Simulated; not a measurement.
# O4Tl2Re2, PBE with spin-orbit coupling: a self-consistent calculation at fixed positions

Program: an electronic-structure code (development build), plane waves with its own PAW datasets. The cell is a known structure type with other elements put in, at an estimated volume. It was generated, and needn't be a real material.

## Input

Lengths are in Å, energies in eV and positions fractional. Keys for the starting density, mixing and convergence are left out.

```yaml
crystal:
  lattice:
    - [2.72995, 4.728408, 0.0]
    - [-2.72995, 4.728408, 0.0]
    - [-2.72995, 1.576133, 4.691503]
  atoms:
    - { symbol: O, position: [0.5, 0.5, 0.0] }
    - { symbol: O, position: [0.0, 0.5, 0.0] }
    - { symbol: O, position: [0.5, 0.0, 0.0] }
    - { symbol: O, position: [0.5, 0.0, 0.5] }
    - { symbol: Tl, position: [0.123, 0.754, 0.369] }
    - { symbol: Tl, position: [0.877, 0.246, 0.631] }
    - { symbol: Re, position: [0.381, 0.238, 0.143], spin: 2, spin_axis: [-0.48299, 0.27885, 0.83004] }
    - { symbol: Re, position: [0.619, 0.762, 0.857], spin: 2, spin_axis: [-0.48299, 0.27885, 0.83004] }
kpoints:
  mp_grid: { grid: [4, 5, 4], shift: [0.5, 0.0, 0.0] }
magnetization:
  noncollinear: true
  spin_orbit: true
scf:
  occupations: { method: gaussian, width: 0.237 }
hamiltonian:
  pseudopotentials: { kind: paw_fr }
  xc: pbe
basis:
  ecutwfc: 420
```

## Result

- Free energy: -47008.1531 eV per cell, -5876.0191 eV per atom (its zero depends on the PAW datasets)
- Energy extrapolated to zero smearing: -47008.0968 eV per cell
- Valence electrons: 80
- k-points at the start of the run: 40
- Spin: spinor wavefunctions, with every site's spin moment under 0.01 μB

Electrons near each atom are the smooth valence density's integral over a sphere (radii in Å: O 0.95, Tl 1.40, Re 1.40). The spheres may overlap, only waves up to 11 Å⁻¹ are summed, and the values aren't ionic charges.

| Atom | Electrons |
|---|---|
| O 1 | 6.13 |
| O 2 | 6.13 |
| O 3 | 6.13 |
| O 4 | 6.23 |
| Tl 5 | 11.33 |
| Tl 6 | 11.33 |
| Re 7 | 16.35 |
| Re 8 | 16.35 |

Long-wave Fourier components of the smooth valence density, as its integral over the cell times exp(-iG·r), in electrons:

| h k l | d, Å | Re | Im |
|---|---|---|---|
| 0 0 1 | 4.691 | 11.3 | 0.00 |
| 0 1 1 | 4.482 | -12.9 | 0.00 |
| 1 0 0 | 4.482 | -12.9 | 0.00 |
| 1 1 0 | 4.482 | -12.9 | 0.00 |
| 0 1 0 | 3.925 | 1.99 | 0.00 |
| 1 0 -1 | 3.925 | 1.99 | 0.00 |
| 1 1 1 | 3.925 | 1.99 | 0.00 |
| 1 1 -1 | 2.823 | -28.0 | 0.00 |
| 0 1 2 | 2.823 | -28.0 | 0.00 |
| 1 0 1 | 2.823 | -28.0 | 0.00 |
| 1 -1 -1 | 2.730 | 27.0 | 0.00 |
| 1 2 1 | 2.730 | 27.0 | 0.00 |
| 2 1 0 | 2.730 | 27.0 | 0.00 |
| 0 1 -1 | 2.419 | -4.90 | 0.00 |

This state isn't known to be the ground state.
